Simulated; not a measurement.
# IrPd3Si2Zr, a composed functional: a self-consistent calculation at fixed positions

Program: an electronic-structure code (development build), plane waves with its own PAW datasets. The cell is a crystal's, with a point defect. It was generated, and needn't be a real material.

## Input

Lengths are in Å, energies in eV and positions fractional. Keys for the starting density, mixing and convergence are left out.

```yaml
crystal:
  lattice:
    - [4.698685, 0.042886, 0.000852]
    - [-2.312202, 4.058034, 0.021313]
    - [-2.335869, 1.370607, 6.077646]
  atoms:
    - { symbol: Ir, position: [0.806505, 0.235203, 0.336313] }
    - { symbol: Pd, position: [0.226017, 0.77275, 0.654881] }
    - { symbol: Pd, position: [0.95954, 0.081706, 0.785679] }
    - { symbol: Pd, position: [0.053725, 0.884434, 0.237931] }
    - { symbol: Si, position: [0.62901, 0.377586, 0.90256] }
    - { symbol: Si, position: [0.416514, 0.630685, 0.097713] }
    - { symbol: Zr, position: [0.489417, 0.502241, 0.48235] }
kpoints:
  mp_grid: { grid: [5, 5, 3], shift: [0.5, 0.0, 0.5] }
magnetization:
  spin_polarized: false
scf:
  occupations: { method: fermi_dirac }
  lower_state_search: "off"
hamiltonian:
  pseudopotentials: { kind: paw }
  xc: { exchange: pbe, correlation: none }
basis:
  ecutwfc: 420
```

## Result

- Free energy: -37894.1000 eV per cell, -5413.4429 eV per atom (its zero depends on the PAW datasets)
- Energy extrapolated to zero smearing: -37894.0301 eV per cell
- Valence electrons: 91
- k-points at the start of the run: 38
- Spin: not polarised

Electrons near each atom are the smooth valence density's integral over a sphere (radii in Å: Ir 1.40, Pd 1.40, Si 1.40, Zr 1.40). The spheres may overlap, only waves up to 11 Å⁻¹ are summed, and the values aren't ionic charges.

| Atom | Electrons |
|---|---|
| Ir 1 | 15.96 |
| Pd 2 | 17.36 |
| Pd 3 | 17.28 |
| Pd 4 | 17.45 |
| Si 5 | 3.24 |
| Si 6 | 3.36 |
| Zr 7 | 10.29 |

Long-wave Fourier components of the smooth valence density, as its integral over the cell times exp(-iG·r), in electrons:

| h k l | d, Å | Re | Im |
|---|---|---|---|
| 0 0 1 | 6.071 | -16.9 | -0.86 |
| 1 0 0 | 4.008 | 22.3 | -3.32 |
| 0 1 0 | 3.971 | 15.2 | 3.99 |
| 1 -1 -1 | 3.948 | 19.9 | -0.42 |
| 0 1 1 | 3.737 | 2.71 | 0.63 |
| 1 0 -1 | 3.734 | -5.84 | 3.76 |
| 1 -1 0 | 3.686 | 0.33 | -0.58 |
| 1 0 1 | 3.057 | 15.3 | 1.94 |
| 0 0 2 | 3.035 | -24.9 | 2.62 |
| 1 -1 -2 | 3.029 | 11.1 | -3.88 |
| 0 1 -1 | 3.022 | 10.1 | -4.59 |
| 0 1 2 | 2.731 | -0.52 | -1.01 |
| 1 0 -2 | 2.717 | -7.01 | -2.45 |
| 1 -1 1 | 2.698 | -2.72 | 0.29 |

This state isn't known to be the ground state.
